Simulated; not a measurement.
# Li4I2Si2O8, r2SCAN: a self-consistent calculation at fixed positions

Program: an electronic-structure code (development build), plane waves with its own PAW datasets. The cell is a known structure type with other elements put in, then strained and with its atoms displaced. It was generated, and needn't be a real material.

## Input

Lengths are in Å, energies in eV and positions fractional. Keys for the starting density, mixing and convergence are left out.

```yaml
crystal:
  lattice:
    - [5.224394, -0.074118, -0.129507]
    - [-0.078394, 5.683253, -0.032871]
    - [-0.209046, -0.040147, 6.613931]
  atoms:
    - { symbol: Li, position: [0.966225, 0.143146, 0.552363] }
    - { symbol: Li, position: [0.483004, 0.850903, 0.086962] }
    - { symbol: Li, position: [0.491101, 0.335411, 0.717696] }
    - { symbol: Li, position: [0.988805, 0.643988, 0.238333] }
    - { symbol: I, position: [0.509313, 0.339641, 0.264674] }
    - { symbol: I, position: [0.014618, 0.677178, 0.742469] }
    - { symbol: Si, position: [0.974534, 0.183047, 0.004884] }
    - { symbol: Si, position: [0.495188, 0.82947, 0.511337] }
    - { symbol: O, position: [0.344117, 0.159509, 0.062323] }
    - { symbol: O, position: [0.838091, 0.827674, 0.533863] }
    - { symbol: O, position: [0.413544, 0.139844, 0.441407] }
    - { symbol: O, position: [0.91048, 0.848889, 0.94502] }
    - { symbol: O, position: [0.429052, 0.646359, 0.247711] }
    - { symbol: O, position: [0.921859, 0.339117, 0.738637] }
    - { symbol: O, position: [0.888407, 0.357562, 0.209624] }
    - { symbol: O, position: [0.37773, 0.673579, 0.712006] }
kpoints:
  mp_grid: { grid: [4, 3, 3], shift: [0.0, 0.5, 0.0] }
magnetization:
  spin_polarized: false
scf:
  occupations: { method: fermi_dirac }
  lower_state_search: "off"
hamiltonian:
  pseudopotentials: { kind: paw }
  xc: r2scan
basis:
  ecutwfc: 500
```

## Result

- Free energy: -21687.0288 eV per cell, -1355.4393 eV per atom (its zero depends on the PAW datasets)
- Energy extrapolated to zero smearing: -21686.9347 eV per cell
- Valence electrons: 102
- k-points at the start of the run: 19
- Spin: not polarised

Electrons near each atom are the smooth valence density's integral over a sphere (radii in Å: Li 1.40, I 1.40, Si 1.40, O 0.95). The spheres may overlap, only waves up to 11 Å⁻¹ are summed, and the values aren't ionic charges.

| Atom | Electrons |
|---|---|
| Li 1 | 3.91 |
| Li 2 | 4.14 |
| Li 3 | 2.82 |
| Li 4 | 3.50 |
| I 5 | 16.70 |
| I 6 | 16.37 |
| Si 7 | 4.11 |
| Si 8 | 4.58 |
| O 9 | 5.85 |
| O 10 | 5.92 |
| O 11 | 5.97 |
| O 12 | 5.88 |
| O 13 | 5.92 |
| O 14 | 5.79 |
| O 15 | 5.86 |
| O 16 | 5.88 |

Long-wave Fourier components of the smooth valence density, as its integral over the cell times exp(-iG·r), in electrons:

| h k l | d, Å | Re | Im |
|---|---|---|---|
| 0 0 1 | 6.606 | -3.09 | -1.47 |
| 0 1 0 | 5.681 | -11.3 | 1.24 |
| 1 0 0 | 5.216 | -0.14 | 0.34 |
| 0 1 -1 | 4.335 | 23.2 | -3.73 |
| 0 1 1 | 4.280 | -21.8 | -0.19 |
| 1 0 -1 | 4.211 | 6.00 | -30.7 |
| 1 0 1 | 3.986 | 4.60 | 26.1 |
| 1 -1 0 | 3.898 | -0.37 | -16.2 |
| 1 1 0 | 3.789 | 0.14 | 15.1 |
| 1 -1 -1 | 3.407 | 3.83 | 7.05 |
| 1 1 -1 | 3.360 | 4.10 | 1.13 |
| 1 -1 1 | 3.309 | -4.21 | -8.18 |
| 0 0 2 | 3.303 | -22.8 | -7.69 |
| 1 1 1 | 3.218 | -4.80 | -7.05 |

This state isn't known to be the ground state.
